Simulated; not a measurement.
# ZnRe2Te4, PBE: a self-consistent calculation at fixed positions

Program: an electronic-structure code (development build), plane waves with its own PAW datasets. The cell is a known structure type with other elements put in, at an estimated volume. It was generated, and needn't be a real material.

## Input

Lengths are in Å, energies in eV and positions fractional. Keys for the starting density, mixing and convergence are left out.

```yaml
crystal:
  lattice:
    - [0.0, 5.803401, 0.0]
    - [5.803401, 0.0, 0.0]
    - [2.9017, 2.9017, -5.747507]
  atoms:
    - { symbol: Zn, position: [0.0, 0.0, 0.0] }
    - { symbol: Re, position: [0.75, 0.25, 0.5] }
    - { symbol: Te, position: [0.38, 0.39, 0.74] }
    - { symbol: Te, position: [0.61, 0.12, 0.26] }
    - { symbol: Te, position: [0.88, 0.87, 0.74] }
    - { symbol: Te, position: [0.13, 0.62, 0.26] }
    - { symbol: Re, position: [0.5, 0.5, 0.0] }
kpoints:
  mp_grid: { grid: [4, 4, 3], shift: [0.0, 0.0, 0.5] }
magnetization:
  spin_polarized: false
scf:
  occupations: { method: fermi_dirac }
  lower_state_search: "off"
hamiltonian:
  pseudopotentials: { kind: paw }
  xc: pbe
basis:
  ecutwfc: 420
```

## Result

- Free energy: -52971.0641 eV per cell, -7567.2949 eV per atom (its zero depends on the PAW datasets)
- Energy extrapolated to zero smearing: -52970.9849 eV per cell
- Valence electrons: 106
- k-points at the start of the run: 26
- Spin: not polarised

Electrons near each atom are the smooth valence density's integral over a sphere (radii in Å: Zn 1.40, Re 1.40, Te 1.40). The spheres may overlap, only waves up to 11 Å⁻¹ are summed, and the values aren't ionic charges.

| Atom | Electrons |
|---|---|
| Zn 1 | 11.42 |
| Re 2 | 13.86 |
| Te 3 | 14.35 |
| Te 4 | 14.35 |
| Te 5 | 14.35 |
| Te 6 | 14.34 |
| Re 7 | 13.88 |

Long-wave Fourier components of the smooth valence density, as its integral over the cell times exp(-iG·r), in electrons:

| h k l | d, Å | Re | Im |
|---|---|---|---|
| 0 0 1 | 5.747 | 7.27 | 0.00 |
| 1 0 0 | 5.181 | -2.82 | 10.9 |
| 0 1 0 | 5.181 | -2.82 | -10.9 |
| 0 1 1 | 5.181 | -2.82 | 10.9 |
| 1 0 1 | 5.181 | -2.82 | -10.9 |
| 1 1 1 | 4.104 | 9.66 | 0.00 |
| 1 -1 0 | 4.104 | 9.66 | 0.00 |
| 1 1 0 | 3.340 | 27.2 | 40.7 |
| 1 1 2 | 3.340 | 27.2 | -40.7 |
| 1 -1 1 | 3.340 | 27.2 | 40.7 |
| 1 -1 -1 | 3.340 | 27.2 | -40.7 |
| 0 1 -1 | 3.198 | 0.85 | 9.57 |
| 1 0 -1 | 3.198 | 0.85 | -9.57 |
| 0 1 2 | 3.198 | 0.85 | -9.57 |

This state isn't known to be the ground state.
